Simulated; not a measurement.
# Ni2Pr2, PBE: a self-consistent calculation at fixed positions

Program: an electronic-structure code (development build), plane waves with its own PAW datasets. The cell matches entry 1534001 of the Crystallography Open Database, at 0.981 times its volume per atom.

## Input

Lengths are in Å, energies in eV and positions fractional. Keys for the starting density, mixing and convergence are left out.

```yaml
crystal:
  lattice:
    - [3.806364, 0.0, 0.0]
    - [1.903182, -5.238011, 0.0]
    - [0.0, 0.0, -4.341244]
  atoms:
    - { symbol: Ni, position: [0.0724, 0.8552, 0.25] }
    - { symbol: Ni, position: [0.9276, 0.1448, 0.75] }
    - { symbol: Pr, position: [0.36178, 0.27644, 0.25] }
    - { symbol: Pr, position: [0.63822, 0.72356, 0.75] }
kpoints:
  mp_grid: { grid: [5, 4, 4], shift: [0.0, 0.0, 0.5] }
magnetization:
  spin_polarized: false
scf:
  occupations: { method: fermi_dirac }
  lower_state_search: "off"
hamiltonian:
  pseudopotentials: { kind: paw }
  xc: pbe
basis:
  ecutwfc: 420
```

## Result

- Free energy: -25548.9766 eV per cell, -6387.2442 eV per atom (its zero depends on the PAW datasets)
- Energy extrapolated to zero smearing: -25548.5684 eV per cell
- Valence electrons: 62
- k-points at the start of the run: 22
- Spin: not polarised

Electrons near each atom are the smooth valence density's integral over a sphere (radii in Å: Ni 1.38, Pr 1.40). The spheres may overlap, only waves up to 11 Å⁻¹ are summed, and the values aren't ionic charges.

| Atom | Electrons |
|---|---|
| Ni 1 | 17.61 |
| Ni 2 | 17.61 |
| Pr 3 | 10.45 |
| Pr 4 | 10.45 |

Long-wave Fourier components of the smooth valence density, as its integral over the cell times exp(-iG·r), in electrons:

| h k l | d, Å | Re | Im |
|---|---|---|---|
| 0 1 0 | 5.238 | 16.9 | 0.00 |
| 1 0 0 | 3.578 | 17.4 | 0.00 |
| 1 1 0 | 3.578 | 17.4 | 0.00 |
| 0 1 1 | 3.342 | 9.92 | 0.00 |
| 0 1 -1 | 3.342 | -9.92 | 0.00 |
| 1 0 1 | 2.761 | -19.0 | 0.00 |
| 1 0 -1 | 2.761 | 19.0 | 0.00 |
| 1 1 1 | 2.761 | 19.0 | 0.00 |
| 1 1 -1 | 2.761 | -19.0 | 0.00 |
| 0 2 0 | 2.619 | -14.8 | 0.00 |
| 1 2 0 | 2.573 | 12.6 | 0.00 |
| 1 -1 0 | 2.573 | 12.6 | 0.00 |
| 0 2 1 | 2.243 | 24.2 | 0.00 |
| 0 2 -1 | 2.243 | -24.2 | 0.00 |

This state isn't known to be the ground state.
